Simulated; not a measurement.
# Te2Be6, PBE: a self-consistent calculation at fixed positions

Program: an electronic-structure code (development build), plane waves with its own PAW datasets. The cell is disordered. It was generated, and needn't be a real material.

## Input

Lengths are in Å, energies in eV and positions fractional. Keys for the starting density, mixing and convergence are left out.

```yaml
crystal:
  lattice:
    - [5.44781, 0.934302, -0.666869]
    - [-0.600716, 5.543641, -0.076062]
    - [-0.454951, 0.401127, 4.097241]
  atoms:
    - { symbol: Te, position: [0.288931, 0.175197, 0.554142] }
    - { symbol: Te, position: [0.833651, 0.100036, 0.960538] }
    - { symbol: Be, position: [0.691895, 0.80044, 0.510973] }
    - { symbol: Be, position: [0.067907, 0.561826, 0.045865] }
    - { symbol: Be, position: [0.850809, 0.413128, 0.443403] }
    - { symbol: Be, position: [0.281279, 0.688779, 0.61588] }
    - { symbol: Be, position: [0.325056, 0.88111, 0.102761] }
    - { symbol: Be, position: [0.472648, 0.39395, 0.076397] }
kpoints:
  mp_grid: { grid: [4, 3, 5], shift: [0.5, 0.5, 0.5] }
magnetization:
  spin_polarized: false
scf:
  occupations: { method: fermi_dirac }
  lower_state_search: "off"
hamiltonian:
  pseudopotentials: { kind: paw }
  xc: pbe
basis:
  ecutwfc: 420
```

## Result

- Free energy: -14510.5771 eV per cell, -1813.8221 eV per atom (its zero depends on the PAW datasets)
- Energy extrapolated to zero smearing: -14510.5179 eV per cell
- Valence electrons: 44
- k-points at the start of the run: 30
- Spin: not polarised

Electrons near each atom are the smooth valence density's integral over a sphere (radii in Å: Te 1.40, Be 1.31). The spheres may overlap, only waves up to 11 Å⁻¹ are summed, and the values aren't ionic charges.

| Atom | Electrons |
|---|---|
| Te 1 | 14.17 |
| Te 2 | 14.11 |
| Be 3 | 1.50 |
| Be 4 | 1.59 |
| Be 5 | 1.71 |
| Be 6 | 1.66 |
| Be 7 | 1.76 |
| Be 8 | 1.68 |

Long-wave Fourier components of the smooth valence density, as its integral over the cell times exp(-iG·r), in electrons:

| h k l | d, Å | Re | Im |
|---|---|---|---|
| 0 1 0 | 5.531 | 14.1 | -17.1 |
| 1 0 0 | 5.424 | 2.77 | -2.36 |
| 1 1 0 | 4.049 | -0.45 | 1.70 |
| 0 0 1 | 4.025 | 0.29 | 5.69 |
| 1 -1 0 | 3.718 | 5.38 | 3.76 |
| 1 0 -1 | 3.631 | 6.07 | 16.6 |
| 0 1 1 | 3.441 | 7.79 | 6.12 |
| 1 -1 -1 | 3.097 | -7.07 | 12.2 |
| 0 1 -1 | 3.096 | -0.59 | -1.32 |
| 1 1 -1 | 2.978 | 17.6 | 7.17 |
| 1 0 1 | 2.941 | 7.45 | 15.5 |
| 0 2 0 | 2.766 | -2.52 | -14.6 |
| 1 1 1 | 2.745 | 15.4 | 5.06 |
| 2 0 0 | 2.712 | -12.2 | 11.8 |

This state isn't known to be the ground state.
